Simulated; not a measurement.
# SrFe2As2, r2SCAN: a self-consistent calculation at fixed positions

Program: an electronic-structure code (development build), plane waves with its own PAW datasets. The cell is a known structure type with other elements put in, at an estimated volume. It was generated, and needn't be a real material.

## Input

Lengths are in Å, energies in eV and positions fractional. Keys for the starting density, mixing and convergence are left out.

```yaml
crystal:
  lattice:
    - [-2.790186, 2.770653, 0.0]
    - [0.0, 2.770653, 6.441001]
    - [2.790186, 2.770653, 0.0]
  atoms:
    - { symbol: Sr, position: [0.0, 0.0, 0.0] }
    - { symbol: Fe, position: [0.75, 0.5, 0.25] }
    - { symbol: Fe, position: [0.25, 0.5, 0.75] }
    - { symbol: As, position: [0.64583, 0.70834, 0.64583] }
    - { symbol: As, position: [0.35417, 0.29166, 0.35417] }
kpoints:
  mp_grid: { grid: [5, 3, 5], shift: [0.5, 0.0, 0.5] }
magnetization:
  spin_polarized: false
scf:
  occupations: { method: fermi_dirac }
  lower_state_search: "off"
hamiltonian:
  pseudopotentials: { kind: paw }
  xc: r2scan
basis:
  ecutwfc: 500
```

## Result

- Free energy: -22257.7812 eV per cell, -4451.5562 eV per atom (its zero depends on the PAW datasets)
- Energy extrapolated to zero smearing: -22257.7078 eV per cell
- Valence electrons: 72
- k-points at the start of the run: 24
- Spin: not polarised

Electrons near each atom are the smooth valence density's integral over a sphere (radii in Å: Sr 1.40, Fe 1.40, As 1.40). The spheres may overlap, only waves up to 11 Å⁻¹ are summed, and the values aren't ionic charges.

| Atom | Electrons |
|---|---|
| Sr 1 | 7.99 |
| Fe 2 | 15.89 |
| Fe 3 | 15.89 |
| As 4 | 14.39 |
| As 5 | 14.39 |

Long-wave Fourier components of the smooth valence density, as its integral over the cell times exp(-iG·r), in electrons:

| h k l | d, Å | Re | Im |
|---|---|---|---|
| 0 1 0 | 6.441 | -28.6 | 0.00 |
| 0 0 1 | 3.761 | -8.22 | 0.00 |
| 0 1 1 | 3.761 | -8.22 | 0.00 |
| 1 0 0 | 3.761 | -8.22 | 0.00 |
| 1 1 0 | 3.761 | -8.22 | 0.00 |
| 0 2 0 | 3.220 | 10.4 | 0.00 |
| 0 1 -1 | 2.900 | 22.5 | 0.00 |
| 0 2 1 | 2.900 | 22.5 | 0.00 |
| 1 2 0 | 2.900 | 22.5 | 0.00 |
| 1 -1 0 | 2.900 | 22.5 | 0.00 |
| 1 0 -1 | 2.790 | 1.50 | 0.00 |
| 1 1 1 | 2.771 | 1.47 | 0.00 |
| 1 1 -1 | 2.560 | 19.9 | 0.00 |
| 1 -1 -1 | 2.560 | 19.9 | 0.00 |

This state isn't known to be the ground state.
